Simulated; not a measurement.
# Mg4Pt2Si2Ni, a composed functional: a self-consistent calculation at fixed positions

Program: an electronic-structure code (development build), plane waves with its own PAW datasets. The cell is a crystal's, with a point defect. It was generated, and needn't be a real material.

## Input

Lengths are in Å, energies in eV and positions fractional. Keys for the starting density, mixing and convergence are left out.

```yaml
crystal:
  lattice:
    - [2.207491, 3.827354, -0.001673]
    - [-2.161937, 3.801054, -0.001605]
    - [-0.000137, -0.003801, 8.902839]
  atoms:
    - { symbol: Mg, position: [0.316934, 0.346228, 0.578681] }
    - { symbol: Mg, position: [0.659694, 0.685036, 0.07519] }
    - { symbol: Mg, position: [0.359135, 0.303198, 0.934754] }
    - { symbol: Mg, position: [0.64381, 0.691487, 0.427242] }
    - { symbol: Pt, position: [0.330664, 0.350097, 0.257175] }
    - { symbol: Pt, position: [0.66465, 0.676238, 0.747634] }
    - { symbol: Si, position: [0.017458, 0.977183, 0.250585] }
    - { symbol: Si, position: [0.992825, 0.025243, 0.756655] }
    - { symbol: Ni, position: [0.854202, 0.106107, 0.485383] }
kpoints:
  mp_grid: { grid: [5, 5, 2], shift: [0.5, 0.0, 0.5] }
magnetization:
  spin_polarized: false
scf:
  occupations: { method: fermi_dirac }
  lower_state_search: "off"
hamiltonian:
  pseudopotentials: { kind: paw }
  xc: { exchange: rpbe, correlation: lyp }
basis:
  ecutwfc: 420
```

## Result

- Free energy: -39882.8690 eV per cell, -4431.4299 eV per atom (its zero depends on the PAW datasets)
- Energy extrapolated to zero smearing: -39882.8162 eV per cell
- Valence electrons: 102
- k-points at the start of the run: 25
- Spin: not polarised

Electrons near each atom are the smooth valence density's integral over a sphere (radii in Å: Mg 1.40, Pt 1.40, Si 1.40, Ni 1.38). The spheres may overlap, only waves up to 11 Å⁻¹ are summed, and the values aren't ionic charges.

| Atom | Electrons |
|---|---|
| Mg 1 | 9.23 |
| Mg 2 | 8.97 |
| Mg 3 | 8.97 |
| Mg 4 | 9.27 |
| Pt 5 | 17.10 |
| Pt 6 | 17.07 |
| Si 7 | 3.64 |
| Si 8 | 3.44 |
| Ni 9 | 18.03 |

Long-wave Fourier components of the smooth valence density, as its integral over the cell times exp(-iG·r), in electrons:

| h k l | d, Å | Re | Im |
|---|---|---|---|
| 0 0 1 | 8.903 | -18.0 | -1.81 |
| 0 0 2 | 4.451 | 2.68 | 2.95 |
| 1 1 0 | 3.814 | -10.9 | 4.60 |
| 1 0 0 | 3.811 | -17.4 | 11.2 |
| 0 1 0 | 3.772 | -11.0 | -7.57 |
| 1 1 -1 | 3.507 | -25.1 | -0.87 |
| 1 1 1 | 3.505 | -3.38 | -6.10 |
| 1 0 -1 | 3.504 | -0.01 | -9.58 |
| 1 0 1 | 3.503 | -19.0 | -10.8 |
| 0 1 -1 | 3.474 | -0.39 | 7.82 |
| 0 1 1 | 3.473 | -18.9 | 8.27 |
| 0 0 3 | 2.968 | -10.0 | -4.03 |
| 1 1 -2 | 2.897 | 12.9 | 0.03 |
| 1 0 -2 | 2.896 | 8.98 | 10.3 |

This state isn't known to be the ground state.
